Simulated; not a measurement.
# Ge4P4, PBE: a self-consistent calculation at fixed positions

Program: an electronic-structure code (development build), plane waves with its own PAW datasets. The cell is a slab in vacuum. It was generated, and needn't be a real material.

## Input

Lengths are in Å, energies in eV and positions fractional. Keys for the starting density, mixing and convergence are left out.

```yaml
crystal:
  lattice:
    - [5.277577, 0.0, 0.0]
    - [0.037547, 5.34216, 0.0]
    - [0.0, 0.0, 35.89849233]
  atoms:
    - { symbol: Ge, position: [0.281404, 0.289859, 0.23677875] }
    - { symbol: Ge, position: [0.225167, 0.177168, 0.38914723] }
    - { symbol: Ge, position: [0.267082, 0.247183, 0.54063371] }
    - { symbol: Ge, position: [0.314803, 0.22794, 0.68754713] }
    - { symbol: P, position: [0.823222, 0.79406, 0.32888257] }
    - { symbol: P, position: [0.784719, 0.763451, 0.47049483] }
    - { symbol: P, position: [0.779087, 0.808067, 0.62822437] }
    - { symbol: P, position: [0.843655, 0.845503, 0.76322125] }
kpoints:
  mp_grid: { grid: [4, 4, 1], shift: [0.5, 0.0, 0.0] }
magnetization:
  spin_polarized: false
scf:
  occupations: { method: fermi_dirac, width: 0.0132 }
  lower_state_search: "off"
hamiltonian:
  pseudopotentials: { kind: paw }
  xc: pbe
efield:
  axis: 3
  dipole_correction: true
basis:
  ecutwfc: 420
```

## Result

- Free energy: -20174.0646 eV per cell, -2521.7581 eV per atom (its zero depends on the PAW datasets)
- Energy extrapolated to zero smearing: -20174.0546 eV per cell
- Valence electrons: 76
- k-points at the start of the run: 8
- Spin: not polarised

Electrons near each atom are the smooth valence density's integral over a sphere (radii in Å: Ge 1.40, P 1.39). The spheres may overlap, only waves up to 11 Å⁻¹ are summed, and the values aren't ionic charges.

| Atom | Electrons |
|---|---|
| Ge 1 | 12.21 |
| Ge 2 | 12.13 |
| Ge 3 | 12.13 |
| Ge 4 | 12.11 |
| P 5 | 3.70 |
| P 6 | 3.68 |
| P 7 | 3.68 |
| P 8 | 3.68 |

Long-wave Fourier components of the smooth valence density, as its integral over the cell times exp(-iG·r), in electrons:

| h k l | d, Å | Re | Im |
|---|---|---|---|
| 0 0 1 | 35.898 | -38.6 | -3.20 |
| 0 0 2 | 17.949 | -12.0 | -3.33 |
| 0 0 3 | 11.966 | 9.22 | 2.07 |
| 0 0 4 | 8.975 | 8.30 | 8.57 |
| 0 0 5 | 7.180 | 0.80 | 0.31 |
| 0 0 6 | 5.983 | -5.24 | -27.5 |
| 0 1 0 | 5.342 | 8.88 | -32.6 |
| 0 1 1 | 5.284 | -12.8 | 19.1 |
| 0 1 -1 | 5.284 | -0.62 | 12.8 |
| 1 0 0 | 5.277 | -1.42 | -32.9 |
| 1 0 1 | 5.221 | -8.44 | 13.7 |
| 1 0 -1 | 5.221 | 7.59 | 19.1 |
| 0 0 7 | 5.128 | -8.21 | 32.2 |
| 0 1 2 | 5.120 | -6.13 | 10.2 |

This state isn't known to be the ground state.
